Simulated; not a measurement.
# K2Sb2Zn2, r2SCAN: a self-consistent calculation at fixed positions

Program: an electronic-structure code (development build), plane waves with its own PAW datasets. The cell is a known structure type with other elements put in, then strained and with its atoms displaced. It was generated, and needn't be a real material.

## Input

Lengths are in Å, energies in eV and positions fractional. Keys for the starting density, mixing and convergence are left out.

```yaml
crystal:
  lattice:
    - [4.707673, -0.046955, -0.037678]
    - [-0.046955, 4.664802, -0.117708]
    - [-0.066101, -0.206504, 8.182607]
  atoms:
    - { symbol: K, position: [0.993109, 0.514941, 0.646872] }
    - { symbol: K, position: [0.505809, 0.987504, 0.343983] }
    - { symbol: Sb, position: [0.989712, 0.515476, 0.197339] }
    - { symbol: Sb, position: [0.498529, 0.979386, 0.80521] }
    - { symbol: Zn, position: [0.989036, 0.00369, 0.999632] }
    - { symbol: Zn, position: [0.504603, 0.495315, 0.005763] }
kpoints:
  mp_grid: { grid: [4, 4, 3], shift: [0.5, 0.5, 0.5] }
magnetization:
  spin_polarized: false
scf:
  occupations: { method: fermi_dirac }
  lower_state_search: "off"
hamiltonian:
  pseudopotentials: { kind: paw }
  xc: r2scan
basis:
  ecutwfc: 500
```

## Result

- Free energy: -22737.3138 eV per cell, -3789.5523 eV per atom (its zero depends on the PAW datasets)
- Energy extrapolated to zero smearing: -22737.3129 eV per cell
- Valence electrons: 72
- k-points at the start of the run: 24
- Spin: not polarised

Electrons near each atom are the smooth valence density's integral over a sphere (radii in Å: K 1.40, Sb 1.40, Zn 1.40). The spheres may overlap, only waves up to 11 Å⁻¹ are summed, and the values aren't ionic charges.

| Atom | Electrons |
|---|---|
| K 1 | 7.85 |
| K 2 | 7.85 |
| Sb 3 | 13.17 |
| Sb 4 | 13.15 |
| Zn 5 | 11.04 |
| Zn 6 | 11.04 |

Long-wave Fourier components of the smooth valence density, as the integral over the cell of the density times exp(-iG·r), in electrons:

| h k l | d, Å | Re | Im |
|---|---|---|---|
| 0 0 1 | 8.174 | 22.5 | -0.72 |
| 1 0 0 | 4.707 | -0.05 | 2.19 |
| 0 1 0 | 4.660 | -0.03 | 3.34 |
| 0 1 -1 | 4.139 | 0.86 | -11.4 |
| 1 0 -1 | 4.109 | -1.25 | 11.2 |
| 0 0 2 | 4.087 | -2.21 | -0.61 |
| 1 0 1 | 4.049 | 0.28 | -9.43 |
| 0 1 1 | 3.963 | 0.05 | 10.5 |
| 1 -1 0 | 3.346 | -12.4 | -0.23 |
| 1 1 0 | 3.278 | -12.2 | -0.56 |
| 0 1 -2 | 3.153 | -0.20 | -24.4 |
| 1 -1 1 | 3.123 | 15.8 | 0.18 |
| 1 0 -2 | 3.112 | -0.07 | 20.9 |
| 1 1 -1 | 3.093 | 16.1 | 0.02 |

This state isn't known to be the ground state.
